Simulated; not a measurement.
# KGdSe2, PBE0: a self-consistent calculation at fixed positions

Program: an electronic-structure code (development build), plane waves with its own PAW datasets. The cell is a known structure type with other elements put in, then strained and with its atoms displaced. It was generated, and needn't be a real material.

## Input

Lengths are in Å, energies in eV and positions fractional. Keys for the starting density, mixing and convergence are left out.

```yaml
crystal:
  lattice:
    - [2.160841, 3.582663, -0.032092]
    - [-2.093117, 3.543562, 0.049945]
    - [-0.169574, -2.356939, 7.225194]
  atoms:
    - { symbol: K, position: [0.040878, 0.877484, 0.982271], spin: 0.0 }
    - { symbol: Gd, position: [0.428218, 0.53264, 0.44566], spin: 7.0 }
    - { symbol: Se, position: [0.197032, 0.232842, 0.687482], spin: 0.0 }
    - { symbol: Se, position: [0.719991, 0.776364, 0.25811], spin: 0.0 }
kpoints:
  mp_grid: { grid: [5, 5, 3], shift: [0, 0, 0] }
magnetization:
  spin_polarized: true
scf:
  occupations: { method: fermi_dirac }
hamiltonian:
  pseudopotentials: { kind: paw }
  xc: pbe0
basis:
  ecutwfc: 420
```

## Result

- Free energy: -21820.1305 eV per cell, -5455.0326 eV per atom (its zero depends on the PAW datasets)
- Energy extrapolated to zero smearing: -21820.1305 eV per cell
- Valence electrons: 59
- k-points at the start of the run: 38
- Spin: collinear
- Total spin moment of the cell: about 7.0 μB

Electrons near each atom are the smooth valence density's integral over a sphere (radii in Å: K 1.40, Gd 1.40, Se 1.40). The spheres may overlap, only waves up to 11 Å⁻¹ are summed, and the values aren't ionic charges. The spin moments are the program's own, from other spheres that don't overlap.

| Atom | Electrons | Spin moment, μB |
|---|---|---|
| K 1 | 7.90 | 0.00 |
| Gd 2 | 15.63 | 6.98 |
| Se 3 | 15.13 | -0.04 |
| Se 4 | 15.30 | -0.03 |

Long-wave Fourier components of the smooth valence density, as its integral over the cell times exp(-iG·r), in electrons:

| h k l | d, Å | Re | Im |
|---|---|---|---|
| 0 0 1 | 7.227 | -13.7 | -5.47 |
| 0 0 2 | 3.613 | -5.88 | 1.40 |
| 1 0 0 | 3.611 | -3.31 | -6.19 |
| 0 1 0 | 3.593 | -4.05 | 6.42 |
| 1 0 -1 | 3.520 | -6.82 | -2.92 |
| 1 1 -1 | 3.512 | -5.97 | 3.36 |
| 0 1 -1 | 3.397 | -8.95 | 2.18 |
| 1 1 0 | 3.390 | -6.58 | 0.20 |
| 0 1 1 | 3.063 | 34.4 | 8.36 |
| 1 0 1 | 3.002 | 31.4 | 15.4 |
| 1 1 -2 | 2.970 | 35.1 | -5.23 |
| 1 0 -2 | 2.851 | 2.31 | -0.60 |
| 1 1 1 | 2.760 | 3.70 | 0.80 |
| 0 1 -2 | 2.730 | 3.74 | 7.55 |

This state isn't known to be the ground state.
